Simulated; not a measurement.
# Zr2Au, a composed functional: a self-consistent calculation at fixed positions

Program: an electronic-structure code (development build), plane waves with its own PAW datasets. The cell matches entry 1510330 of the Crystallography Open Database, at 0.970 times its volume per atom.

## Input

Lengths are in Å, energies in eV and positions fractional. Keys for the starting density, mixing and convergence are left out.

```yaml
crystal:
  lattice:
    - [0.0, 3.239194, 0.0]
    - [3.239194, 0.0, 0.0]
    - [1.619597, 1.619597, -5.692349]
  atoms:
    - { symbol: Zr, position: [0.34, 0.34, 0.32] }
    - { symbol: Zr, position: [0.66, 0.66, 0.68] }
    - { symbol: Au, position: [0.0, 0.0, 0.0] }
kpoints:
  mp_grid: { grid: [4, 4, 2], shift: [0, 0, 0] }
magnetization:
  spin_polarized: false
scf:
  occupations: { method: fermi_dirac }
hamiltonian:
  pseudopotentials: { kind: paw }
  xc:
    exchange: pbe
    correlation: pbe
    exx: [{ coeff: 0.235, omega: 1.068 }, { coeff: 0.039 }]
basis:
  ecutwfc: 420
```

## Result

The hybrid ran on the mesh above. Its free energy and density were then corrected to a 6×6×3 mesh, by adding the change that a PBE run showed between the two meshes.

- Free energy: -21524.0837 eV per cell, -7174.6946 eV per atom (its zero depends on the PAW datasets)
- Valence electrons: 43
- k-points at the start of the run: 14
- Spin: not polarised

Electrons near each atom are the smooth valence density's integral over a sphere (radii in Å: Zr 1.40, Au 1.40). The spheres may overlap, only waves up to 11 Å⁻¹ are summed, and the values aren't ionic charges.

| Atom | Electrons |
|---|---|
| Zr 1 | 10.08 |
| Zr 2 | 10.08 |
| Au 3 | 18.05 |

Long-wave Fourier components of the smooth valence density, as its integral over the cell times exp(-iG·r), in electrons:

| h k l | d, Å | Re | Im |
|---|---|---|---|
| 0 0 1 | 5.692 | 8.20 | 0.00 |
| 0 1 0 | 3.115 | 5.55 | 0.00 |
| 0 1 1 | 3.115 | 5.55 | 0.00 |
| 1 0 0 | 3.115 | 5.55 | 0.00 |
| 1 0 1 | 3.115 | 5.55 | 0.00 |
| 0 0 2 | 2.846 | 4.23 | 0.00 |
| 0 1 2 | 2.464 | 18.4 | 0.00 |
| 0 1 -1 | 2.464 | 18.4 | 0.00 |
| 1 0 2 | 2.464 | 18.4 | 0.00 |
| 1 0 -1 | 2.464 | 18.4 | 0.00 |
| 1 1 1 | 2.291 | 16.7 | 0.00 |
| 1 -1 0 | 2.291 | 16.7 | 0.00 |
| 1 1 0 | 2.125 | 4.78 | 0.00 |
| 1 1 2 | 2.125 | 4.78 | 0.00 |

This state isn't known to be the ground state.
